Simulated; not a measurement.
# AlN, B3LYP: a self-consistent calculation at fixed positions

Program: an electronic-structure code (development build), plane waves with its own PAW datasets. The system is an isolated atom, molecule or cluster in a periodic box.

## Input

Lengths are in Å, energies in eV and positions fractional. Keys for the starting density, mixing and convergence are left out.

```yaml
crystal:
  lattice:
    - [10.02111, 0.0, 0.0]
    - [0.0, 10.02111, 0.0]
    - [0.0, 0.0, 10.02111]
  atoms:
    - { symbol: Al, position: [0.5, 0.5, 0.409675532], spin: 0.5 }
    - { symbol: "N", position: [0.5, 0.5, 0.590324468], spin: 0.5 }
kpoints:
  mp_grid: { grid: [1, 1, 1], shift: [0, 0, 0] }
magnetization:
  spin_polarized: true
scf:
  occupations: { method: fermi_dirac }
hamiltonian:
  pseudopotentials: { kind: paw }
  xc: b3lyp
basis:
  ecutwfc: 420
total_charge: 1
```

## Result

- Free energy: -915.4374 eV per cell, -457.7187 eV per atom (its zero depends on the PAW datasets)
- Energy extrapolated to zero smearing: -915.4374 eV per cell
- Valence electrons: 7
- k-points at the start of the run: 1
- Spin: collinear
- Total spin moment of the cell: about 3.0 μB

Electrons near each atom are the smooth valence density's integral over a sphere (radii in Å: Al 1.40, N 1.02). The spheres may overlap, only waves up to 11 Å⁻¹ are summed, and the values aren't ionic charges. The spin moments are the program's own, from other spheres that don't overlap.

| Atom | Electrons | Spin moment, μB |
|---|---|---|
| Al 1 | 1.91 | 0.09 |
| N 2 | 4.29 | 1.55 |

Long-wave Fourier components of the smooth valence density, as its integral over the cell times exp(-iG·r), in electrons:

| h k l | d, Å | Re | Im |
|---|---|---|---|
| 0 0 1 | 10.021 | -5.49 | 1.64 |
| 0 1 0 | 10.021 | -6.59 | 0.00 |
| 1 0 0 | 10.021 | -6.59 | 0.00 |
| 0 1 1 | 7.086 | 5.18 | -1.64 |
| 0 1 -1 | 7.086 | 5.18 | 1.64 |
| 1 0 1 | 7.086 | 5.18 | -1.64 |
| 1 0 -1 | 7.086 | 5.18 | 1.64 |
| 1 1 0 | 7.086 | 6.21 | 0.00 |
| 1 -1 0 | 7.086 | 6.21 | 0.00 |
| 1 1 1 | 5.786 | -4.90 | 1.63 |
| 1 1 -1 | 5.786 | -4.90 | -1.63 |
| 1 -1 1 | 5.786 | -4.90 | 1.63 |
| 1 -1 -1 | 5.786 | -4.90 | -1.63 |
| 0 0 2 | 5.011 | 2.24 | -2.80 |

This state isn't known to be the ground state.
